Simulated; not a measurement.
# Sr2Mn3O4Br2, a composed functional: a self-consistent calculation at fixed positions

Program: an electronic-structure code (development build), plane waves with its own PAW datasets. The cell is a known structure type with other elements put in, at an estimated volume. It was generated, and needn't be a real material.

## Input

Lengths are in Å, energies in eV and positions fractional. Keys for the starting density, mixing and convergence are left out.

```yaml
crystal:
  lattice:
    - [0.0, 5.54958502, 0.0]
    - [5.54958502, 0.0, 0.0]
    - [2.77479251, 2.77479251, -6.72643272]
  atoms:
    - { symbol: Sr, position: [0.369, 0.369, 0.262] }
    - { symbol: Sr, position: [0.631, 0.631, 0.738] }
    - { symbol: Mn, position: [0.5, 0.0, 0.0] }
    - { symbol: Mn, position: [0.0, 0.5, 0.0] }
    - { symbol: Mn, position: [0.0, 0.0, 0.0] }
    - { symbol: O, position: [0.25, 0.25, 0.0] }
    - { symbol: O, position: [0.25, 0.75, 0.0] }
    - { symbol: O, position: [0.75, 0.75, 0.0] }
    - { symbol: O, position: [0.75, 0.25, 0.0] }
    - { symbol: Br, position: [0.75, 0.25, 0.5] }
    - { symbol: Br, position: [0.25, 0.75, 0.5] }
kpoints:
  mp_grid: { grid: [4, 4, 3], shift: [0.0, 0.0, 0.5] }
magnetization:
  spin_polarized: false
scf:
  occupations: { method: fermi_dirac }
  lower_state_search: "off"
hamiltonian:
  pseudopotentials: { kind: paw }
  xc: { exchange: r2scan, correlation: pbesol }
basis:
  ecutwfc: 500
```

## Result

- Free energy: -26731.3996 eV per cell, -2430.1272 eV per atom (its zero depends on the PAW datasets)
- Energy extrapolated to zero smearing: -26731.1548 eV per cell
- Valence electrons: 103
- k-points at the start of the run: 17
- Spin: not polarised

Electrons near each atom are the smooth valence density's integral over a sphere (radii in Å: Sr 1.40, Mn 1.40, O 0.95, Br 1.40). The spheres may overlap, only waves up to 11 Å⁻¹ are summed, and the values aren't ionic charges.

| Atom | Electrons |
|---|---|
| Sr 1 | 8.00 |
| Sr 2 | 8.00 |
| Mn 3 | 14.96 |
| Mn 4 | 14.96 |
| Mn 5 | 14.94 |
| O 6 | 5.77 |
| O 7 | 5.77 |
| O 8 | 5.77 |
| O 9 | 5.77 |
| Br 10 | 6.16 |
| Br 11 | 6.16 |

Long-wave Fourier components of the smooth valence density, as its integral over the cell times exp(-iG·r), in electrons:

| h k l | d, Å | Re | Im |
|---|---|---|---|
| 0 0 1 | 6.726 | 50.9 | 0.00 |
| 0 1 0 | 5.130 | 3.12 | 0.00 |
| 0 1 1 | 5.130 | 3.12 | 0.00 |
| 1 0 0 | 5.130 | 3.12 | 0.00 |
| 1 0 1 | 5.130 | 3.12 | 0.00 |
| 1 1 1 | 3.924 | -8.42 | 0.00 |
| 1 -1 0 | 3.924 | -8.42 | 0.00 |
| 0 1 2 | 3.488 | 19.6 | 0.00 |
| 0 1 -1 | 3.488 | 19.6 | 0.00 |
| 1 0 2 | 3.488 | 19.6 | 0.00 |
| 1 0 -1 | 3.488 | 19.6 | 0.00 |
| 1 1 0 | 3.389 | -4.70 | 0.00 |
| 1 1 2 | 3.389 | -4.70 | 0.00 |
| 1 -1 1 | 3.389 | -4.70 | 0.00 |

This state isn't known to be the ground state.
